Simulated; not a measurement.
# HoSeMn2DySi2, r2SCAN: a self-consistent calculation at fixed positions

Program: an electronic-structure code (development build), plane waves with its own PAW datasets. The cell is a stack of two films. It was generated, and needn't be a real material.

## Input

Lengths are in Å, energies in eV and positions fractional. Keys for the starting density, mixing and convergence are left out.

```yaml
crystal:
  lattice:
    - [3.887705, 0.006452, 0.091613]
    - [0.006452, 4.039857, -0.112681]
    - [0.195633, -0.240622, 8.689469]
  atoms:
    - { symbol: Ho, position: [0.416467, 0.560086, 0.175169], spin: 4.0 }
    - { symbol: Se, position: [0.899714, 0.093395, 0.163418] }
    - { symbol: Mn, position: [0.404202, 0.048838, 0.586766], spin: 4.5 }
    - { symbol: Mn, position: [0.813648, 0.52616, 0.584116], spin: 4.5 }
    - { symbol: Dy, position: [0.869333, 0.023524, 0.868913], spin: 5.0 }
    - { symbol: Si, position: [0.856512, 0.043156, 0.434597] }
    - { symbol: Si, position: [0.39303, 0.591704, 0.713431] }
kpoints:
  mp_grid: { grid: [5, 5, 2], shift: [0.5, 0.0, 0.5] }
magnetization:
  spin_polarized: true
scf:
  occupations: { method: fermi_dirac }
hamiltonian:
  pseudopotentials: { kind: paw }
  xc: r2scan
basis:
  ecutwfc: 500
```

## Result

- Free energy: -36516.6105 eV per cell, -5216.6586 eV per atom (its zero depends on the PAW datasets)
- Energy extrapolated to zero smearing: -36516.4714 eV per cell
- Valence electrons: 95
- k-points at the start of the run: 25
- Spin: collinear
- Total spin moment of the cell: about 12.8 μB

Electrons near each atom are the smooth valence density's integral over a sphere (radii in Å: Ho 1.40, Se 1.40, Mn 1.40, Dy 1.40, Si 1.40). The spheres may overlap, only waves up to 11 Å⁻¹ are summed, and the values aren't ionic charges. The spin moments are the program's own, from other spheres that don't overlap.

| Atom | Electrons | Spin moment, μB |
|---|---|---|
| Ho 1 | 18.93 | 3.47 |
| Se 2 | 15.49 | -0.02 |
| Mn 3 | 14.97 | 2.22 |
| Mn 4 | 15.06 | 1.99 |
| Dy 5 | 17.91 | 4.65 |
| Si 6 | 3.75 | -0.09 |
| Si 7 | 4.27 | -0.07 |

Long-wave Fourier components of the smooth valence density, as its integral over the cell times exp(-iG·r), in electrons:

| h k l | d, Å | Re | Im |
|---|---|---|---|
| 0 0 1 | 8.672 | 0.83 | -0.11 |
| 0 0 2 | 4.336 | -5.56 | -30.7 |
| 0 1 0 | 4.035 | 10.4 | -4.45 |
| 1 0 0 | 3.885 | 0.98 | 14.9 |
| 0 1 -1 | 3.739 | 7.30 | -13.1 |
| 1 0 1 | 3.608 | 0.69 | 8.67 |
| 0 1 1 | 3.583 | 8.14 | 11.3 |
| 1 0 -1 | 3.486 | 17.9 | -3.20 |
| 0 1 -2 | 3.040 | 3.77 | -17.4 |
| 1 0 2 | 2.962 | -5.14 | 18.5 |
| 0 0 3 | 2.891 | -32.2 | 27.5 |
| 0 1 2 | 2.875 | 2.68 | 13.9 |
| 1 0 -2 | 2.829 | 7.32 | -11.2 |
| 1 1 0 | 2.806 | 19.4 | -0.98 |

This state isn't known to be the ground state. An open f shell has many self-consistent states, and a run often ends in a higher one.
